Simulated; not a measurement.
# K2PtAs6, a composed functional: a self-consistent calculation at fixed positions

Program: an electronic-structure code (development build), plane waves with its own PAW datasets. The cell is a known structure type with other elements put in, at an estimated volume. It was generated, and needn't be a real material.

## Input

Lengths are in Å, energies in eV and positions fractional. Keys for the starting density, mixing and convergence are left out.

```yaml
crystal:
  lattice:
    - [0.0, 4.57483, 4.57483]
    - [4.57483, 0.0, 4.57483]
    - [4.57483, 4.57483, 0.0]
  atoms:
    - { symbol: K, position: [0.25, 0.25, 0.25] }
    - { symbol: K, position: [0.75, 0.75, 0.75] }
    - { symbol: Pt, position: [0.0, 0.0, 0.0] }
    - { symbol: As, position: [0.76098, 0.23902, 0.23902] }
    - { symbol: As, position: [0.23902, 0.76098, 0.23902] }
    - { symbol: As, position: [0.23902, 0.76098, 0.76098] }
    - { symbol: As, position: [0.76098, 0.23902, 0.76098] }
    - { symbol: As, position: [0.23902, 0.23902, 0.76098] }
    - { symbol: As, position: [0.76098, 0.76098, 0.23902] }
kpoints:
  mp_grid: { grid: [2, 2, 2], shift: [0, 0, 0] }
magnetization:
  spin_polarized: false
scf:
  occupations: { method: methfessel_paxton, width: 0.0107 }
hamiltonian:
  pseudopotentials: { kind: paw }
  xc: { preset: r2scan0, exx: 0.16 }
basis:
  ecutwfc: 500
```

## Result

The hybrid ran on the mesh above. Its free energy and density were then corrected to a 4×4×4 mesh, by adding the change that an r2SCAN run showed between the two meshes.

- Free energy: -44796.4266 eV per cell, -4977.3807 eV per atom (its zero depends on the PAW datasets)
- Valence electrons: 126
- k-points at the start of the run: 3
- Spin: not polarised

Electrons near each atom are the smooth valence density's integral over a sphere (radii in Å: K 1.40, Pt 1.40, As 1.40). The spheres may overlap, only waves up to 11 Å⁻¹ are summed, and the values aren't ionic charges.

| Atom | Electrons |
|---|---|
| K 1 | 7.98 |
| K 2 | 7.98 |
| Pt 3 | 18.59 |
| As 4 | 14.18 |
| As 5 | 14.18 |
| As 6 | 14.18 |
| As 7 | 14.18 |
| As 8 | 14.18 |
| As 9 | 14.18 |

Long-wave Fourier components of the smooth valence density, as its integral over the cell times exp(-iG·r), in electrons:

| h k l | d, Å | Re | Im |
|---|---|---|---|
| 0 0 1 | 5.283 | 20.3 | 0.00 |
| 0 1 0 | 5.283 | 20.3 | 0.00 |
| 1 0 0 | 5.283 | 20.3 | 0.00 |
| 1 1 1 | 5.283 | 20.3 | 0.00 |
| 0 1 1 | 4.575 | 25.6 | 0.00 |
| 1 0 1 | 4.575 | 25.6 | 0.00 |
| 1 1 0 | 4.575 | 25.6 | 0.00 |
| 0 1 -1 | 3.235 | 1.62 | 0.00 |
| 1 0 -1 | 3.235 | 1.62 | 0.00 |
| 1 1 2 | 3.235 | 1.62 | 0.00 |
| 1 2 1 | 3.235 | 1.62 | 0.00 |
| 1 -1 0 | 3.235 | 1.62 | 0.00 |
| 2 1 1 | 3.235 | 1.62 | 0.00 |
| 0 1 2 | 2.759 | 8.83 | 0.00 |

This state isn't known to be the ground state.
